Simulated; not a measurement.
# Bi4Pb2Ce4S4, a composed functional: a self-consistent calculation at fixed positions

Program: an electronic-structure code (development build), plane waves with its own PAW datasets. The cell is a known structure type with other elements put in, at an estimated volume. It was generated, and needn't be a real material.

## Input

Lengths are in Å, energies in eV and positions fractional. Keys for the starting density, mixing and convergence are left out.

```yaml
crystal:
  lattice:
    - [4.23890028, 0.0, 0.0]
    - [-2.11945014, 3.6710021, 0.0]
    - [-2.11945014, 1.22366737, 26.70028017]
  atoms:
    - { symbol: Bi, position: [0.93615, 0.06385, 0.80845] }
    - { symbol: Bi, position: [0.06385, 0.93615, 0.19155] }
    - { symbol: Bi, position: [0.14517, 0.85483, 0.43551] }
    - { symbol: Bi, position: [0.85483, 0.14517, 0.56449] }
    - { symbol: Pb, position: [0.64551, 0.35449, 0.93653] }
    - { symbol: Pb, position: [0.35449, 0.64551, 0.06347] }
    - { symbol: Ce, position: [0.58074, 0.41926, 0.74222] }
    - { symbol: Ce, position: [0.41926, 0.58074, 0.25778] }
    - { symbol: Ce, position: [0.78975, 0.21025, 0.36925] }
    - { symbol: Ce, position: [0.21025, 0.78975, 0.63075] }
    - { symbol: S, position: [0.2912, 0.7088, 0.8736] }
    - { symbol: S, position: [0.7088, 0.2912, 0.1264] }
    - { symbol: S, position: [0.0, 0.0, 0.0] }
    - { symbol: S, position: [0.5, 0.5, 0.5] }
kpoints:
  mp_grid: { grid: [5, 5, 1], shift: [0.0, 0.0, 0.5] }
magnetization:
  spin_polarized: false
scf:
  occupations: { method: methfessel_paxton, width: 0.0401 }
  lower_state_search: "off"
hamiltonian:
  pseudopotentials: { kind: paw }
  xc: { exchange: { b88: 0.23, rpw86: 0.77 }, correlation: pbe }
basis:
  ecutwfc: 420
```

## Result

- Free energy: -104009.3425 eV per cell, -7429.2388 eV per atom (its zero depends on the PAW datasets)
- Energy extrapolated to zero smearing: -104009.3415 eV per cell
- Valence electrons: 160
- k-points at the start of the run: 9
- Spin: not polarised

Electrons near each atom are the smooth valence density's integral over a sphere (radii in Å: Bi 1.40, Pb 1.40, Ce 1.40, S 1.32). The spheres may overlap, only waves up to 11 Å⁻¹ are summed, and the values aren't ionic charges.

| Atom | Electrons |
|---|---|
| Bi 1 | 12.95 |
| Bi 2 | 12.95 |
| Bi 3 | 12.98 |
| Bi 4 | 12.98 |
| Pb 5 | 11.86 |
| Pb 6 | 11.86 |
| Ce 7 | 9.40 |
| Ce 8 | 9.40 |
| Ce 9 | 9.40 |
| Ce 10 | 9.40 |
| S 11 | 5.20 |
| S 12 | 5.20 |
| S 13 | 5.23 |
| S 14 | 5.11 |

Long-wave Fourier components of the smooth valence density, as its integral over the cell times exp(-iG·r), in electrons:

| h k l | d, Å | Re | Im |
|---|---|---|---|
| 0 0 1 | 26.700 | -0.02 | 0.00 |
| 0 0 2 | 13.350 | 4.40 | 0.00 |
| 0 0 3 | 8.900 | -13.2 | 0.00 |
| 0 0 4 | 6.675 | 0.58 | 0.00 |
| 0 0 5 | 5.340 | 23.9 | 0.00 |
| 0 0 6 | 4.450 | -21.0 | 0.00 |
| 0 0 7 | 3.814 | -10.5 | 0.00 |
| 1 0 0 | 3.667 | 9.10 | 0.00 |
| 1 -1 -1 | 3.667 | 9.09 | 0.00 |
| 0 1 0 | 3.667 | 9.10 | 0.00 |
| 1 0 -1 | 3.656 | 0.59 | 0.00 |
| 1 -1 0 | 3.656 | 0.60 | 0.00 |
| 0 1 1 | 3.656 | 0.59 | 0.00 |
| 1 0 1 | 3.611 | -21.0 | 0.00 |

This state isn't known to be the ground state.
